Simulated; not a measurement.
# Ge2Au2Pt2, PBE: a self-consistent calculation at fixed positions

Program: an electronic-structure code (development build), plane waves with its own PAW datasets. The cell is a known structure type with other elements put in, then strained and with its atoms displaced. It was generated, and needn't be a real material.

## Input

Lengths are in Å, energies in eV and positions fractional. Keys for the starting density, mixing and convergence are left out.

```yaml
crystal:
  lattice:
    - [4.165489, 0.097737, 0.108305]
    - [-1.998102, 3.537393, 0.034402]
    - [0.178921, 0.168924, 7.020486]
  atoms:
    - { symbol: Ge, position: [0.296969, 0.658862, 0.485823] }
    - { symbol: Ge, position: [0.651948, 0.343232, 0.973158] }
    - { symbol: Au, position: [0.351622, 0.690128, 0.075714] }
    - { symbol: Au, position: [0.672306, 0.33567, 0.541579] }
    - { symbol: Pt, position: [0.038872, 0.025754, 0.000221] }
    - { symbol: Pt, position: [0.987947, 0.994148, 0.498585] }
kpoints:
  mp_grid: { grid: [5, 5, 3], shift: [0.0, 0.5, 0.0] }
magnetization:
  spin_polarized: false
scf:
  occupations: { method: fermi_dirac }
  lower_state_search: "off"
hamiltonian:
  pseudopotentials: { kind: paw }
  xc: pbe
basis:
  ecutwfc: 420
```

## Result

- Free energy: -59928.9900 eV per cell, -9988.1650 eV per atom (its zero depends on the PAW datasets)
- Energy extrapolated to zero smearing: -59928.9518 eV per cell
- Valence electrons: 102
- k-points at the start of the run: 38
- Spin: not polarised

Electrons near each atom are the smooth valence density's integral over a sphere (radii in Å: Ge 1.40, Au 1.40, Pt 1.40). The spheres may overlap, only waves up to 11 Å⁻¹ are summed, and the values aren't ionic charges.

| Atom | Electrons |
|---|---|
| Ge 1 | 13.80 |
| Ge 2 | 13.66 |
| Au 3 | 18.44 |
| Au 4 | 18.60 |
| Pt 5 | 17.60 |
| Pt 6 | 17.70 |

Long-wave Fourier components of the smooth valence density, as its integral over the cell times exp(-iG·r), in electrons:

| h k l | d, Å | Re | Im |
|---|---|---|---|
| 0 0 1 | 7.008 | -1.46 | -2.59 |
| 1 0 0 | 3.669 | 1.44 | -2.55 |
| 0 1 0 | 3.580 | 1.70 | -0.54 |
| 1 -1 0 | 3.527 | 0.48 | -2.43 |
| 0 0 2 | 3.504 | 63.8 | -11.8 |
| 1 0 1 | 3.345 | -14.0 | -4.77 |
| 0 1 1 | 3.251 | 12.1 | 1.58 |
| 1 -1 1 | 3.175 | 12.9 | 2.51 |
| 1 0 -1 | 3.163 | 5.41 | -6.43 |
| 0 1 -1 | 3.129 | -8.10 | 1.60 |
| 1 -1 -1 | 3.127 | -6.39 | 0.10 |
| 1 0 2 | 2.624 | 0.38 | 5.25 |
| 0 1 2 | 2.565 | 6.79 | 0.39 |
| 1 -1 2 | 2.510 | 6.11 | 0.84 |

This state isn't known to be the ground state.
